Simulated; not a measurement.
# TmOPd3, PBE: a self-consistent calculation at fixed positions

Program: an electronic-structure code (development build), plane waves with its own PAW datasets. The cell is a known structure type with other elements put in, at an estimated volume. It was generated, and needn't be a real material.

## Input

Lengths are in Å, energies in eV and positions fractional. Keys for the starting density, mixing and convergence are left out.

```yaml
crystal:
  lattice:
    - [4.068303, 0.0, 0.0]
    - [0.0, 4.068303, 0.0]
    - [0.0, 0.0, 4.068303]
  atoms:
    - { symbol: Tm, position: [0.0, 0.0, 0.0] }
    - { symbol: O, position: [0.5, 0.5, 0.5] }
    - { symbol: Pd, position: [0.0, 0.5, 0.5] }
    - { symbol: Pd, position: [0.5, 0.0, 0.5] }
    - { symbol: Pd, position: [0.5, 0.5, 0.0] }
kpoints:
  mp_grid: { grid: [5, 5, 5], shift: [0.5, 0.5, 0.5] }
magnetization:
  spin_polarized: false
scf:
  occupations: { method: gaussian, width: 0.0802 }
  lower_state_search: "off"
hamiltonian:
  pseudopotentials: { kind: paw }
  xc: pbe
basis:
  ecutwfc: 420
```

## Result

- Free energy: -34395.5164 eV per cell, -6879.1033 eV per atom (its zero depends on the PAW datasets)
- Energy extrapolated to zero smearing: -34395.4689 eV per cell
- Valence electrons: 83
- k-points at the start of the run: 10
- Spin: not polarised

Electrons near each atom are the smooth valence density's integral over a sphere (radii in Å: Tm 1.40, O 0.95, Pd 1.40). The spheres may overlap, only waves up to 11 Å⁻¹ are summed, and the values aren't ionic charges.

| Atom | Electrons |
|---|---|
| Tm 1 | 21.16 |
| O 2 | 5.85 |
| Pd 3 | 17.67 |
| Pd 4 | 17.67 |
| Pd 5 | 17.67 |

Long-wave Fourier components of the smooth valence density, as its integral over the cell times exp(-iG·r), in electrons:

| h k l | d, Å | Re | Im |
|---|---|---|---|
| 0 0 1 | 4.068 | -0.68 | 0.00 |
| 0 1 0 | 4.068 | -0.68 | 0.00 |
| 1 0 0 | 4.068 | -0.68 | 0.00 |
| 0 1 1 | 2.877 | 8.24 | 0.00 |
| 0 1 -1 | 2.877 | 8.24 | 0.00 |
| 1 0 1 | 2.877 | 8.24 | 0.00 |
| 1 0 -1 | 2.877 | 8.24 | 0.00 |
| 1 1 0 | 2.877 | 8.24 | 0.00 |
| 1 -1 0 | 2.877 | 8.24 | 0.00 |
| 1 1 1 | 2.349 | 37.4 | 0.00 |
| 1 1 -1 | 2.349 | 37.4 | 0.00 |
| 1 -1 1 | 2.349 | 37.4 | 0.00 |
| 1 -1 -1 | 2.349 | 37.4 | 0.00 |
| 0 0 2 | 2.034 | 37.8 | 0.00 |

This state isn't known to be the ground state.
